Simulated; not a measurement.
# Na2Be2H6, a composed functional: a self-consistent calculation at fixed positions

Program: an electronic-structure code (development build), plane waves with its own PAW datasets. The cell is strained, with displaced atoms. It was generated, and needn't be a real material.

## Input

Lengths are in Å, energies in eV and positions fractional. Keys for the starting density, mixing and convergence are left out.

```yaml
crystal:
  lattice:
    - [6.536585, -0.019147, 0.034906]
    - [-0.009573, 3.18185, 0.007087]
    - [0.017453, 0.007087, 3.17278]
  atoms:
    - { symbol: Na, position: [0.250935, 0.434685, 0.470752] }
    - { symbol: Na, position: [0.729384, 0.524135, 0.485251] }
    - { symbol: Be, position: [0.979484, 0.004254, 0.963775] }
    - { symbol: Be, position: [0.534889, 0.914219, 0.983377] }
    - { symbol: H, position: [0.004624, 0.049375, 0.536918] }
    - { symbol: H, position: [0.487931, 0.008634, 0.494946] }
    - { symbol: H, position: [0.227431, 0.003049, 0.995136] }
    - { symbol: H, position: [0.756764, 0.995693, 0.043522] }
    - { symbol: H, position: [0.018107, 0.482441, 0.016858] }
    - { symbol: H, position: [0.494408, 0.467561, 0.975062] }
kpoints:
  mp_grid: { grid: [3, 6, 6], shift: [0.0, 0.0, 0.0] }
magnetization:
  spin_polarized: false
scf:
  occupations: { method: fermi_dirac }
  lower_state_search: "off"
hamiltonian:
  pseudopotentials: { kind: paw }
  xc: { exchange: r2scan, correlation: pbe }
basis:
  ecutwfc: 500
```

## Result

- Free energy: -3260.4366 eV per cell, -326.0437 eV per atom (its zero depends on the PAW datasets)
- Energy extrapolated to zero smearing: -3260.4366 eV per cell
- Valence electrons: 28
- k-points at the start of the run: 56
- Spin: not polarised

Electrons near each atom are the smooth valence density's integral over a sphere (radii in Å: Na 1.40, Be 1.31, H 0.66). The spheres may overlap, only waves up to 11 Å⁻¹ are summed, and the values aren't ionic charges.

| Atom | Electrons |
|---|---|
| Na 1 | 8.56 |
| Na 2 | 8.61 |
| Be 3 | 2.53 |
| Be 4 | 2.33 |
| H 5 | 0.77 |
| H 6 | 0.74 |
| H 7 | 0.71 |
| H 8 | 0.79 |
| H 9 | 0.73 |
| H 10 | 0.76 |

Long-wave Fourier components of the smooth valence density, as its integral over the cell times exp(-iG·r), in electrons:

| h k l | d, Å | Re | Im |
|---|---|---|---|
| 1 0 0 | 6.536 | -0.85 | 0.16 |
| 2 0 0 | 3.268 | -10.7 | -2.05 |
| 0 1 0 | 3.182 | -10.3 | -1.88 |
| 0 0 1 | 3.173 | -10.7 | -1.61 |
| 1 -1 0 | 2.868 | 4.80 | 0.31 |
| 1 0 1 | 2.866 | 0.61 | 0.27 |
| 1 1 0 | 2.854 | -2.62 | -0.80 |
| 1 0 -1 | 2.842 | 1.42 | -0.13 |
| 2 0 1 | 2.289 | 10.3 | 3.10 |
| 2 -1 0 | 2.287 | 9.66 | 0.21 |
| 2 1 0 | 2.273 | 10.2 | 2.56 |
| 2 0 -1 | 2.264 | 10.5 | -0.93 |
| 0 1 1 | 2.252 | 9.67 | 3.10 |
| 0 1 -1 | 2.242 | 10.2 | -0.03 |

This state isn't known to be the ground state.
